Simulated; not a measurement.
# HgBr6K2, PBE: a self-consistent calculation at fixed positions

Program: an electronic-structure code (development build), plane waves with its own PAW datasets. The cell is a crystal's, with a point defect. It was generated, and needn't be a real material.

## Input

Lengths are in Å, energies in eV and positions fractional. Keys for the starting density, mixing and convergence are left out.

```yaml
crystal:
  lattice:
    - [0.001537, 5.330481, 5.331499]
    - [5.336819, -0.001203, 5.334239]
    - [5.336087, 5.332489, -0.000471]
  atoms:
    - { symbol: Hg, position: [0.017048, 0.018579, 0.985167] }
    - { symbol: Br, position: [0.730241, 0.235834, 0.263366] }
    - { symbol: Br, position: [0.216706, 0.791301, 0.235273] }
    - { symbol: Br, position: [0.215047, 0.770902, 0.762671] }
    - { symbol: Br, position: [0.78202, 0.234093, 0.734479] }
    - { symbol: Br, position: [0.20206, 0.251089, 0.772434] }
    - { symbol: Br, position: [0.753625, 0.741322, 0.231898] }
    - { symbol: K, position: [0.228536, 0.283385, 0.212119] }
    - { symbol: K, position: [0.743682, 0.750181, 0.74736] }
kpoints:
  mp_grid: { grid: [3, 3, 3], shift: [0.0, 0.0, 0.0] }
magnetization:
  spin_polarized: true
scf:
  occupations: { method: fermi_dirac }
hamiltonian:
  pseudopotentials: { kind: paw }
  xc: pbe
total_charge: -1
basis:
  ecutwfc: 420
```

## Result

- Free energy: -33590.6645 eV per cell, -3732.2961 eV per atom (its zero depends on the PAW datasets)
- Energy extrapolated to zero smearing: -33590.5865 eV per cell
- Valence electrons: 81
- k-points at the start of the run: 14
- Spin: collinear, with every site's spin moment under 0.01 μB

Electrons near each atom are the smooth valence density's integral over a sphere (radii in Å: Hg 1.40, Br 1.40, K 1.40). The spheres may overlap, only waves up to 11 Å⁻¹ are summed, and the values aren't ionic charges.

| Atom | Electrons |
|---|---|
| Hg 1 | 19.00 |
| Br 2 | 6.10 |
| Br 3 | 6.20 |
| Br 4 | 6.16 |
| Br 5 | 6.10 |
| Br 6 | 6.38 |
| Br 7 | 6.06 |
| K 8 | 7.79 |
| K 9 | 7.78 |

Long-wave Fourier components of the smooth valence density, as its integral over the cell times exp(-iG·r), in electrons:

| h k l | d, Å | Re | Im |
|---|---|---|---|
| 0 1 0 | 6.160 | 18.8 | -2.04 |
| 0 0 1 | 6.159 | 20.5 | 1.75 |
| 1 1 1 | 6.159 | 17.5 | -2.22 |
| 1 0 0 | 6.156 | 22.8 | -1.34 |
| 0 1 1 | 5.336 | 13.2 | 0.66 |
| 1 1 0 | 5.333 | 13.1 | -4.39 |
| 1 0 1 | 5.332 | 14.2 | -1.95 |
| 1 2 1 | 3.773 | 17.9 | -5.81 |
| 1 1 2 | 3.772 | 17.6 | 2.46 |
| 0 1 -1 | 3.772 | 17.6 | -4.14 |
| 1 -1 0 | 3.771 | 18.6 | 1.15 |
| 1 0 -1 | 3.771 | 18.4 | -7.31 |
| 2 1 1 | 3.770 | 18.0 | -1.64 |
| 0 2 1 | 3.218 | 13.7 | -1.96 |

This state isn't known to be the ground state.
